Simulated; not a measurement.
# ScAu2, r2SCAN: a self-consistent calculation at fixed positions

Program: an electronic-structure code (development build), plane waves with its own PAW datasets. The cell is a crystal's, with a point defect. It was generated, and needn't be a real material.

## Input

Lengths are in Å, energies in eV and positions fractional. Keys for the starting density, mixing and convergence are left out.

```yaml
crystal:
  lattice:
    - [0.012528, 3.356235, 3.367975]
    - [3.348661, -0.004642, 3.385145]
    - [3.32351, 3.348253, 0.020509]
  atoms:
    - { symbol: Sc, position: [0.596917, 0.483182, 0.404814] }
    - { symbol: Au, position: [0.189285, 0.225211, 0.288007] }
    - { symbol: Au, position: [0.760214, 0.663527, 0.753664] }
kpoints:
  mp_grid: { grid: [5, 5, 5], shift: [0.0, 0.0, 0.0] }
magnetization:
  spin_polarized: false
scf:
  occupations: { method: tetrahedron }
  lower_state_search: "off"
hamiltonian:
  pseudopotentials: { kind: paw }
  xc: r2scan
basis:
  ecutwfc: 500
```

## Result

- Free energy: -28467.6587 eV per cell, -9489.2196 eV per atom (its zero depends on the PAW datasets)
- Valence electrons: 49
- k-points at the start of the run: 63
- Spin: not polarised

Electrons near each atom are the smooth valence density's integral over a sphere (radii in Å: Sc 1.40, Au 1.40). The spheres may overlap, only waves up to 11 Å⁻¹ are summed, and the values aren't ionic charges.

| Atom | Electrons |
|---|---|
| Sc 1 | 9.70 |
| Au 2 | 17.91 |
| Au 3 | 17.86 |

Long-wave Fourier components of the smooth valence density, as its integral over the cell times exp(-iG·r), in electrons:

| h k l | d, Å | Re | Im |
|---|---|---|---|
| 0 1 0 | 3.886 | -12.6 | -2.65 |
| 1 1 1 | 3.879 | -5.36 | 0.09 |
| 1 0 0 | 3.860 | 0.12 | 5.24 |
| 0 0 1 | 3.848 | -9.07 | -3.75 |
| 1 1 0 | 3.366 | -16.4 | -16.0 |
| 1 0 1 | 3.354 | -18.7 | -0.85 |
| 0 1 1 | 3.330 | -18.6 | -0.81 |
| 1 2 1 | 2.381 | 18.2 | 12.7 |
| 2 1 1 | 2.377 | 19.8 | 6.79 |
| 0 1 -1 | 2.375 | 20.6 | 5.97 |
| 1 -1 0 | 2.368 | 20.1 | -6.37 |
| 1 1 2 | 2.359 | 21.1 | 7.53 |
| 1 0 -1 | 2.354 | 18.0 | 0.26 |
| 1 2 0 | 2.034 | -2.33 | 3.56 |

This state isn't known to be the ground state.
